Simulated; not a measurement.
# Sr4N2Br2, r2SCAN: a self-consistent calculation at fixed positions

Program: an electronic-structure code (development build), plane waves with its own PAW datasets. The cell is strained, with displaced atoms. It was generated, and needn't be a real material.

## Input

Lengths are in Å, energies in eV and positions fractional. Keys for the starting density, mixing and convergence are left out.

```yaml
crystal:
  lattice:
    - [5.788776, 3.505296, -0.110304]
    - [-1.961969, 3.561374, 0.017744]
    - [-0.102328, -2.395398, 7.414187]
  atoms:
    - { symbol: Sr, position: [0.126407, 0.336288, 0.689424] }
    - { symbol: Sr, position: [0.632366, 0.84859, 0.693608] }
    - { symbol: Sr, position: [0.396757, 0.195906, 0.31783] }
    - { symbol: Sr, position: [0.879107, 0.65529, 0.316102] }
    - { symbol: "N", position: [0.252393, 0.759445, 0.492679] }
    - { symbol: "N", position: [0.760249, 0.227502, 0.495322] }
    - { symbol: Br, position: [0.0112, 0.956211, 0.998929] }
    - { symbol: Br, position: [0.510006, 0.476854, 0.988974] }
kpoints:
  mp_grid: { grid: [3, 5, 3], shift: [0.5, 0.5, 0.0] }
magnetization:
  spin_polarized: false
scf:
  occupations: { method: fermi_dirac, width: 0.0103 }
  lower_state_search: "off"
hamiltonian:
  pseudopotentials: { kind: paw }
  xc: r2scan
basis:
  ecutwfc: 500
```

## Result

- Free energy: -20587.6492 eV per cell, -2573.4562 eV per atom (its zero depends on the PAW datasets)
- Energy extrapolated to zero smearing: -20587.6492 eV per cell
- Valence electrons: 64
- k-points at the start of the run: 23
- Spin: not polarised

Electrons near each atom are the smooth valence density's integral over a sphere (radii in Å: Sr 1.40, N 1.02, Br 1.40). The spheres may overlap, only waves up to 11 Å⁻¹ are summed, and the values aren't ionic charges.

| Atom | Electrons |
|---|---|
| Sr 1 | 8.07 |
| Sr 2 | 8.06 |
| Sr 3 | 8.09 |
| Sr 4 | 8.09 |
| N 5 | 4.65 |
| N 6 | 4.68 |
| Br 7 | 6.16 |
| Br 8 | 6.17 |

Long-wave Fourier components of the smooth valence density, as the integral over the cell of the density times exp(-iG·r), in electrons:

| h k l | d, Å | Re | Im |
|---|---|---|---|
| 0 0 1 | 7.402 | -10.9 | 0.42 |
| 1 0 0 | 6.650 | -0.10 | 0.82 |
| 1 0 -1 | 5.465 | -0.41 | -0.42 |
| 1 0 1 | 4.553 | 0.10 | 0.07 |
| 0 1 0 | 3.928 | -0.22 | -0.38 |
| 0 1 -1 | 3.908 | -0.20 | -0.29 |
| 0 0 2 | 3.701 | 0.19 | 2.14 |
| 1 0 -2 | 3.517 | 0.70 | 0.43 |
| 1 1 -1 | 3.507 | 1.51 | 1.05 |
| 1 -1 0 | 3.393 | 3.81 | -1.27 |
| 1 1 0 | 3.370 | -5.11 | 3.22 |
| 2 0 0 | 3.325 | 0.04 | -0.46 |
| 2 0 -1 | 3.263 | -4.94 | -0.45 |
| 1 -1 1 | 3.246 | -6.08 | -1.41 |

This state isn't known to be the ground state.
